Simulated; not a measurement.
# Cs2Cl6Sn, PBE: a self-consistent calculation at fixed positions

Program: an electronic-structure code (development build), plane waves with its own PAW datasets. The cell is strained, with displaced atoms. It was generated, and needn't be a real material.

## Input

Lengths are in Å, energies in eV and positions fractional. Keys for the starting density, mixing and convergence are left out.

```yaml
crystal:
  lattice:
    - [-0.013668, 5.132818, 5.343705]
    - [5.051133, 0.054477, 5.27556]
    - [5.097671, 5.111212, 0.007939]
  atoms:
    - { symbol: Cs, position: [0.243812, 0.267594, 0.264315] }
    - { symbol: Cs, position: [0.75345, 0.767104, 0.738736] }
    - { symbol: Cl, position: [0.761065, 0.244742, 0.235866] }
    - { symbol: Cl, position: [0.225628, 0.766754, 0.227723] }
    - { symbol: Cl, position: [0.252874, 0.759673, 0.753409] }
    - { symbol: Cl, position: [0.740496, 0.253854, 0.757871] }
    - { symbol: Cl, position: [0.238549, 0.27328, 0.747112] }
    - { symbol: Cl, position: [0.741874, 0.766045, 0.232287] }
    - { symbol: Sn, position: [0.023154, 0.966123, 0.991888] }
kpoints:
  mp_grid: { grid: [3, 3, 3], shift: [0.5, 0.5, 0.5] }
magnetization:
  spin_polarized: false
scf:
  occupations: { method: fermi_dirac }
  lower_state_search: "off"
hamiltonian:
  pseudopotentials: { kind: paw }
  xc: pbe
basis:
  ecutwfc: 420
```

## Result

- Free energy: -23855.4184 eV per cell, -2650.6020 eV per atom (its zero depends on the PAW datasets)
- Energy extrapolated to zero smearing: -23855.4184 eV per cell
- Valence electrons: 74
- k-points at the start of the run: 14
- Spin: not polarised

Electrons near each atom are the smooth valence density's integral over a sphere (radii in Å: Cs 1.40, Cl 1.28, Sn 1.40). The spheres may overlap, only waves up to 11 Å⁻¹ are summed, and the values aren't ionic charges.

| Atom | Electrons |
|---|---|
| Cs 1 | 6.69 |
| Cs 2 | 6.69 |
| Cl 3 | 6.17 |
| Cl 4 | 6.30 |
| Cl 5 | 6.28 |
| Cl 6 | 6.16 |
| Cl 7 | 6.16 |
| Cl 8 | 6.19 |
| Sn 9 | 12.27 |

Long-wave Fourier components of the smooth valence density, as the integral over the cell of the density times exp(-iG·r), in electrons:

| h k l | d, Å | Re | Im |
|---|---|---|---|
| 1 0 0 | 5.993 | 12.9 | -1.45 |
| 1 1 1 | 5.974 | 13.6 | 1.29 |
| 0 0 1 | 5.962 | 12.9 | 0.73 |
| 0 1 0 | 5.891 | 12.1 | 2.17 |
| 1 1 0 | 5.305 | 10.3 | 2.51 |
| 1 0 1 | 5.094 | 10.5 | -1.41 |
| 0 1 1 | 5.081 | 10.1 | 3.17 |
| 2 1 1 | 3.702 | 8.93 | -4.01 |
| 1 0 -1 | 3.691 | 8.50 | -0.42 |
| 1 2 1 | 3.648 | 8.03 | 2.85 |
| 0 1 -1 | 3.648 | 8.71 | 2.91 |
| 1 1 2 | 3.609 | 8.61 | -0.05 |
| 1 -1 0 | 3.586 | 7.92 | -1.91 |
| 2 1 0 | 3.196 | 8.49 | -0.57 |

This state isn't known to be the ground state.
